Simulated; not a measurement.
# ZrRb2Cl6, r2SCAN: a self-consistent calculation at fixed positions

Program: an electronic-structure code (development build), plane waves with its own PAW datasets. The cell is disordered. It was generated, and needn't be a real material.

## Input

Lengths are in Å, energies in eV and positions fractional. Keys for the starting density, mixing and convergence are left out.

```yaml
crystal:
  lattice:
    - [6.164031, 0.301822, -0.988318]
    - [-0.52463, 7.046032, -0.101999]
    - [0.404339, -1.262919, 6.145576]
  atoms:
    - { symbol: Zr, position: [0.796572, 0.144983, 0.721501] }
    - { symbol: Rb, position: [0.889153, 0.646917, 0.100214] }
    - { symbol: Rb, position: [0.369958, 0.264421, 0.115163] }
    - { symbol: Cl, position: [0.394105, 0.79492, 0.105421] }
    - { symbol: Cl, position: [0.136503, 0.851144, 0.755934] }
    - { symbol: Cl, position: [0.296097, 0.084152, 0.549879] }
    - { symbol: Cl, position: [0.260459, 0.505684, 0.722059] }
    - { symbol: Cl, position: [0.432883, 0.690919, 0.471846] }
    - { symbol: Cl, position: [0.887543, 0.245689, 0.294275] }
kpoints:
  mp_grid: { grid: [3, 3, 3], shift: [0.5, 0.0, 0.0] }
magnetization:
  spin_polarized: false
scf:
  occupations: { method: fermi_dirac }
  lower_state_search: "off"
hamiltonian:
  pseudopotentials: { kind: paw }
  xc: r2scan
basis:
  ecutwfc: 500
```

## Result

- Free energy: -17256.9948 eV per cell, -1917.4439 eV per atom (its zero depends on the PAW datasets)
- Energy extrapolated to zero smearing: -17256.8574 eV per cell
- Valence electrons: 72
- k-points at the start of the run: 14
- Spin: not polarised

Electrons near each atom are the smooth valence density's integral over a sphere (radii in Å: Zr 1.40, Rb 1.40, Cl 1.28). The spheres may overlap, only waves up to 11 Å⁻¹ are summed, and the values aren't ionic charges.

| Atom | Electrons |
|---|---|
| Zr 1 | 9.56 |
| Rb 2 | 7.45 |
| Rb 3 | 7.47 |
| Cl 4 | 6.15 |
| Cl 5 | 6.17 |
| Cl 6 | 6.17 |
| Cl 7 | 6.16 |
| Cl 8 | 6.11 |
| Cl 9 | 6.16 |

Long-wave Fourier components of the smooth valence density, as the integral over the cell of the density times exp(-iG·r), in electrons:

| h k l | d, Å | Re | Im |
|---|---|---|---|
| 0 1 0 | 6.887 | 3.37 | -1.69 |
| 1 0 0 | 6.212 | -0.50 | -10.2 |
| 0 0 1 | 6.098 | -0.02 | 3.55 |
| 0 1 -1 | 5.173 | -5.51 | -2.42 |
| 1 -1 0 | 4.723 | -7.16 | 4.21 |
| 1 0 -1 | 4.609 | -1.06 | -2.07 |
| 1 1 0 | 4.510 | 8.56 | -1.52 |
| 1 0 1 | 4.133 | 5.12 | 6.72 |
| 0 1 1 | 4.132 | -3.82 | 9.31 |
| 1 1 -1 | 4.092 | 2.42 | -5.25 |
| 1 -1 1 | 3.868 | -2.88 | -10.3 |
| 1 -1 -1 | 3.613 | 4.70 | -5.37 |
| 0 2 0 | 3.443 | -13.4 | -10.9 |
| 0 2 -1 | 3.333 | -7.69 | -6.01 |

This state isn't known to be the ground state.
